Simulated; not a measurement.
# Bi4Ag3Eu4, PBE: a self-consistent calculation at fixed positions

Program: an electronic-structure code (development build), plane waves with its own PAW datasets. The cell is a crystal's, with a point defect. It was generated, and needn't be a real material.

## Input

Lengths are in Å, energies in eV and positions fractional. Keys for the starting density, mixing and convergence are left out.

```yaml
crystal:
  lattice:
    - [7.492716, 4.411139, 0.270854]
    - [-2.439527, 4.310602, 0.069371]
    - [0.168123, 0.230746, 8.509578]
  atoms:
    - { symbol: Bi, position: [0.170645, 0.519282, 0.256301] }
    - { symbol: Bi, position: [0.67009, 0.99508, 0.231497] }
    - { symbol: Bi, position: [0.318557, 0.991906, 0.769959] }
    - { symbol: Bi, position: [0.837616, 0.518686, 0.750136] }
    - { symbol: Ag, position: [0.168485, 0.52444, 0.742908] }
    - { symbol: Ag, position: [0.672937, 0.009117, 0.750781] }
    - { symbol: Ag, position: [0.334029, 0.018294, 0.240042] }
    - { symbol: Eu, position: [0.992553, 0.998282, 0.994092] }
    - { symbol: Eu, position: [0.5011, 0.5049, 0.025994] }
    - { symbol: Eu, position: [0.998471, 0.002075, 0.50349] }
    - { symbol: Eu, position: [0.500293, 0.52467, 0.500123] }
kpoints:
  mp_grid: { grid: [2, 4, 2], shift: [0.0, 0.0, 0.5] }
magnetization:
  spin_polarized: false
scf:
  occupations: { method: fermi_dirac }
  lower_state_search: "off"
hamiltonian:
  pseudopotentials: { kind: paw }
  xc: pbe
basis:
  ecutwfc: 420
```

## Result

- Free energy: -107402.5860 eV per cell, -9763.8715 eV per atom (its zero depends on the PAW datasets)
- Energy extrapolated to zero smearing: -107400.7110 eV per cell
- Valence electrons: 185
- k-points at the start of the run: 8
- Spin: not polarised

Electrons near each atom are the smooth valence density's integral over a sphere (radii in Å: Bi 1.40, Ag 1.40, Eu 1.40). The spheres may overlap, only waves up to 11 Å⁻¹ are summed, and the values aren't ionic charges.

| Atom | Electrons |
|---|---|
| Bi 1 | 12.92 |
| Bi 2 | 12.90 |
| Bi 3 | 12.93 |
| Bi 4 | 12.94 |
| Ag 5 | 18.07 |
| Ag 6 | 18.01 |
| Ag 7 | 18.05 |
| Eu 8 | 14.66 |
| Eu 9 | 14.66 |
| Eu 10 | 14.64 |
| Eu 11 | 14.62 |

Long-wave Fourier components of the smooth valence density, as its integral over the cell times exp(-iG·r), in electrons:

| h k l | d, Å | Re | Im |
|---|---|---|---|
| 1 0 0 | 8.681 | -7.25 | -15.1 |
| 0 0 1 | 8.495 | 2.99 | 16.3 |
| 1 0 1 | 6.267 | -16.9 | 14.4 |
| 1 0 -1 | 5.893 | 11.9 | -12.7 |
| 0 1 0 | 4.951 | 16.5 | 5.87 |
| 2 0 0 | 4.341 | 1.46 | -11.7 |
| 1 1 0 | 4.330 | 8.08 | 15.3 |
| 0 1 1 | 4.328 | 1.41 | -13.7 |
| 1 -1 0 | 4.272 | 4.85 | 13.1 |
| 0 0 2 | 4.247 | -39.4 | -5.71 |
| 0 1 -1 | 4.229 | 8.02 | 10.8 |
| 2 0 1 | 3.965 | 2.30 | -7.86 |
| 1 1 1 | 3.945 | -5.18 | -4.53 |
| 1 0 2 | 3.911 | 8.46 | 18.4 |

This state isn't known to be the ground state.
